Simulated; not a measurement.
# Al4Rh6, r2SCAN: a self-consistent calculation at fixed positions

Program: an electronic-structure code (development build), plane waves with its own PAW datasets. The cell is a known structure type with other elements put in, at an estimated volume. It was generated, and needn't be a real material.

## Input

Lengths are in Å, energies in eV and positions fractional. Keys for the starting density, mixing and convergence are left out.

```yaml
crystal:
  lattice:
    - [2.60524181, 4.5124062, 0.0]
    - [-2.60524181, 4.5124062, 0.0]
    - [0.0, -3.0082708, 4.7407936]
  atoms:
    - { symbol: Al, position: [0.35216, 0.35216, 0.05648] }
    - { symbol: Al, position: [0.14784, 0.14784, 0.44352] }
    - { symbol: Al, position: [0.64784, 0.64784, 0.94352] }
    - { symbol: Al, position: [0.85216, 0.85216, 0.55648] }
    - { symbol: Rh, position: [0.55624, 0.94376, 0.75] }
    - { symbol: Rh, position: [0.25, 0.55624, 0.75] }
    - { symbol: Rh, position: [0.94376, 0.25, 0.75] }
    - { symbol: Rh, position: [0.44376, 0.05624, 0.25] }
    - { symbol: Rh, position: [0.75, 0.44376, 0.25] }
    - { symbol: Rh, position: [0.05624, 0.75, 0.25] }
kpoints:
  mp_grid: { grid: [4, 4, 4], shift: [0.0, 0.0, 0.5] }
magnetization:
  spin_polarized: false
scf:
  occupations: { method: fermi_dirac, width: 0.0545 }
  lower_state_search: "off"
hamiltonian:
  pseudopotentials: { kind: paw }
  xc: r2scan
basis:
  ecutwfc: 500
```

## Result

- Free energy: -40639.0815 eV per cell, -4063.9081 eV per atom (its zero depends on the PAW datasets)
- Energy extrapolated to zero smearing: -40639.0714 eV per cell
- Valence electrons: 114
- k-points at the start of the run: 10
- Spin: not polarised

Electrons near each atom are the smooth valence density's integral over a sphere (radii in Å: Al 1.40, Rh 1.40). The spheres may overlap, only waves up to 11 Å⁻¹ are summed, and the values aren't ionic charges.

| Atom | Electrons |
|---|---|
| Al 1 | 5.55 |
| Al 2 | 5.55 |
| Al 3 | 5.55 |
| Al 4 | 5.55 |
| Rh 5 | 17.24 |
| Rh 6 | 17.24 |
| Rh 7 | 17.24 |
| Rh 8 | 17.24 |
| Rh 9 | 17.24 |
| Rh 10 | 17.24 |

Long-wave Fourier components of the smooth valence density, as its integral over the cell times exp(-iG·r), in electrons:

| h k l | d, Å | Re | Im |
|---|---|---|---|
| 0 1 -1 | 3.810 | -9.15 | 0.00 |
| 1 0 -1 | 3.810 | -9.15 | 0.00 |
| 1 1 0 | 3.810 | -9.15 | 0.00 |
| 1 1 -2 | 2.793 | 4.83 | 0.00 |
| 0 1 1 | 2.793 | 4.83 | 0.00 |
| 1 0 1 | 2.793 | 4.83 | 0.00 |
| 1 -1 0 | 2.605 | -26.3 | 0.00 |
| 1 2 -1 | 2.605 | -26.3 | 0.00 |
| 2 1 -1 | 2.605 | -26.3 | 0.00 |
| 0 0 2 | 2.370 | -50.8 | 0.00 |
| 1 -1 1 | 2.283 | -41.0 | 0.00 |
| 1 -1 -1 | 2.283 | 41.0 | 0.00 |
| 1 2 0 | 2.283 | -41.0 | 0.00 |
| 1 2 -2 | 2.283 | 41.0 | 0.00 |

This state isn't known to be the ground state.
